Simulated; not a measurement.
# Si2Mn2Ho, r2SCAN: a self-consistent calculation at fixed positions

Program: an electronic-structure code (development build), plane waves with its own PAW datasets. The cell is a known structure type with other elements put in, at an estimated volume. It was generated, and needn't be a real material.

## Input

Lengths are in Å, energies in eV and positions fractional. Keys for the starting density, mixing and convergence are left out.

```yaml
crystal:
  lattice:
    - [0.0, 3.95819351, 0.0]
    - [3.95819351, 0.0, 0.0]
    - [1.97909625, 1.97909625, -5.29802581]
  atoms:
    - { symbol: Si, position: [0.378, 0.378, 0.244] }
    - { symbol: Si, position: [0.622, 0.622, 0.756] }
    - { symbol: Mn, position: [0.75, 0.25, 0.5], spin: 4.5 }
    - { symbol: Mn, position: [0.25, 0.75, 0.5], spin: -4.5 }
    - { symbol: Ho, position: [0.0, 0.0, 0.0], spin: 4.0 }
kpoints:
  mp_grid: { grid: [5, 5, 4], shift: [0.0, 0.0, 0.0] }
magnetization:
  spin_polarized: true
scf:
  occupations: { method: fermi_dirac, width: 0.0122 }
hamiltonian:
  pseudopotentials: { kind: paw }
  xc: r2scan
basis:
  ecutwfc: 500
```

## Result

- Free energy: -20421.0854 eV per cell, -4084.2171 eV per atom (its zero depends on the PAW datasets)
- Energy extrapolated to zero smearing: -20421.0843 eV per cell
- Valence electrons: 59
- k-points at the start of the run: 51 (the crystal's symmetry wasn't imposed)
- Spin: collinear
- Total spin moment of the cell: about 3.9 μB

Electrons near each atom are the smooth valence density's integral over a sphere (radii in Å: Si 1.40, Mn 1.40, Ho 1.40). The spheres may overlap, only waves up to 11 Å⁻¹ are summed, and the values aren't ionic charges. The spin moments are the program's own, from other spheres that don't overlap.

| Atom | Electrons | Spin moment, μB |
|---|---|---|
| Si 1 | 3.73 | -0.01 |
| Si 2 | 3.72 | -0.01 |
| Mn 3 | 14.67 | 3.12 |
| Mn 4 | 14.67 | -3.06 |
| Ho 5 | 18.78 | 3.83 |

Long-wave Fourier components of the smooth valence density, as its integral over the cell times exp(-iG·r), in electrons:

| h k l | d, Å | Re | Im |
|---|---|---|---|
| 0 0 1 | 5.298 | -8.45 | 0.00 |
| 0 1 0 | 3.708 | 12.7 | 0.00 |
| 1 0 0 | 3.708 | 12.7 | -0.01 |
| 0 1 1 | 3.708 | 12.7 | 0.00 |
| 1 0 1 | 3.708 | 12.7 | 0.01 |
| 1 -1 0 | 2.799 | -5.36 | 0.00 |
| 1 1 1 | 2.799 | -5.36 | 0.00 |
| 0 0 2 | 2.649 | 29.8 | 0.00 |
| 0 1 -1 | 2.635 | 13.2 | -0.01 |
| 1 0 -1 | 2.635 | 13.2 | 0.00 |
| 0 1 2 | 2.635 | 13.2 | 0.01 |
| 1 0 2 | 2.635 | 13.2 | 0.00 |
| 1 1 0 | 2.475 | 29.7 | 0.00 |
| 1 -1 1 | 2.475 | 29.7 | 0.00 |

This state isn't known to be the ground state. An open f shell has many self-consistent states, and a run often ends in a higher one.
